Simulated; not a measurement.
# O6Ti2Ba2, r2SCAN: a self-consistent calculation at fixed positions

Program: an electronic-structure code (development build), plane waves with its own PAW datasets. The cell matches entry 1542189 of the Crystallography Open Database, at 1.003 times its volume per atom.

## Input

Lengths are in Å, energies in eV and positions fractional. Keys for the starting density, mixing and convergence are left out.

```yaml
crystal:
  lattice:
    - [4.08602287, 0.0, 0.0]
    - [0.0, 4.08602287, 0.0]
    - [0.0, 0.0, 8.17204575]
  atoms:
    - { symbol: O, position: [0.0, 0.0, 0.25] }
    - { symbol: O, position: [0.0, 0.0, 0.75] }
    - { symbol: O, position: [0.5, 0.0, 0.0] }
    - { symbol: O, position: [0.5, 0.0, 0.5] }
    - { symbol: O, position: [0.0, 0.5, 0.0] }
    - { symbol: O, position: [0.0, 0.5, 0.5] }
    - { symbol: Ti, position: [0.5, 0.5, 0.25], spin: 1.0 }
    - { symbol: Ti, position: [0.5, 0.5, 0.75], spin: 1.0 }
    - { symbol: Ba, position: [0.0, 0.0, 0.0] }
    - { symbol: Ba, position: [0.0, 0.0, 0.5] }
kpoints:
  mp_grid: { grid: [5, 5, 3], shift: [0.5, 0.5, 0.5] }
magnetization:
  spin_polarized: true
scf:
  occupations: { method: methfessel_paxton, width: 0.0311 }
hamiltonian:
  pseudopotentials: { kind: paw }
  xc: r2scan
basis:
  ecutwfc: 500
```

## Result

- Free energy: -20332.8123 eV per cell, -2033.2812 eV per atom (its zero depends on the PAW datasets)
- Energy extrapolated to zero smearing: -20332.8120 eV per cell
- Valence electrons: 80
- k-points at the start of the run: 38 (the crystal's symmetry wasn't imposed)
- Spin: collinear
- Total spin moment of the cell: about 4.5 μB

Electrons near each atom are the smooth valence density's integral over a sphere (radii in Å: O 0.95, Ti 1.40, Ba 1.40). The spheres may overlap, only waves up to 11 Å⁻¹ are summed, and the values aren't ionic charges. The spin moments are the program's own, from other spheres that don't overlap.

| Atom | Electrons | Spin moment, μB |
|---|---|---|
| O 1 | 5.76 | -0.01 |
| O 2 | 5.76 | -0.01 |
| O 3 | 5.75 | 0.03 |
| O 4 | 5.75 | 0.03 |
| O 5 | 5.75 | 0.03 |
| O 6 | 5.75 | 0.03 |
| Ti 7 | 10.31 | 1.91 |
| Ti 8 | 10.31 | 1.91 |
| Ba 9 | 8.61 | 0.02 |
| Ba 10 | 8.61 | 0.02 |

Long-wave Fourier components of the smooth valence density, as its integral over the cell times exp(-iG·r), in electrons:

| h k l | d, Å | Re | Im |
|---|---|---|---|
| 0 0 2 | 4.086 | 3.83 | 0.00 |
| 0 1 0 | 4.086 | 3.86 | 0.00 |
| 1 0 0 | 4.086 | 3.86 | 0.00 |
| 0 1 2 | 2.889 | 11.8 | 0.00 |
| 0 1 -2 | 2.889 | 11.8 | 0.00 |
| 1 0 2 | 2.889 | 11.8 | 0.00 |
| 1 0 -2 | 2.889 | 11.8 | 0.00 |
| 1 1 0 | 2.889 | 11.8 | 0.00 |
| 1 -1 0 | 2.889 | 11.8 | 0.00 |
| 1 1 2 | 2.359 | -30.3 | 0.00 |
| 1 1 -2 | 2.359 | -30.3 | 0.00 |
| 1 -1 2 | 2.359 | -30.3 | 0.00 |
| 1 -1 -2 | 2.359 | -30.3 | 0.00 |
| 0 0 4 | 2.043 | 31.3 | 0.00 |

This state isn't known to be the ground state.
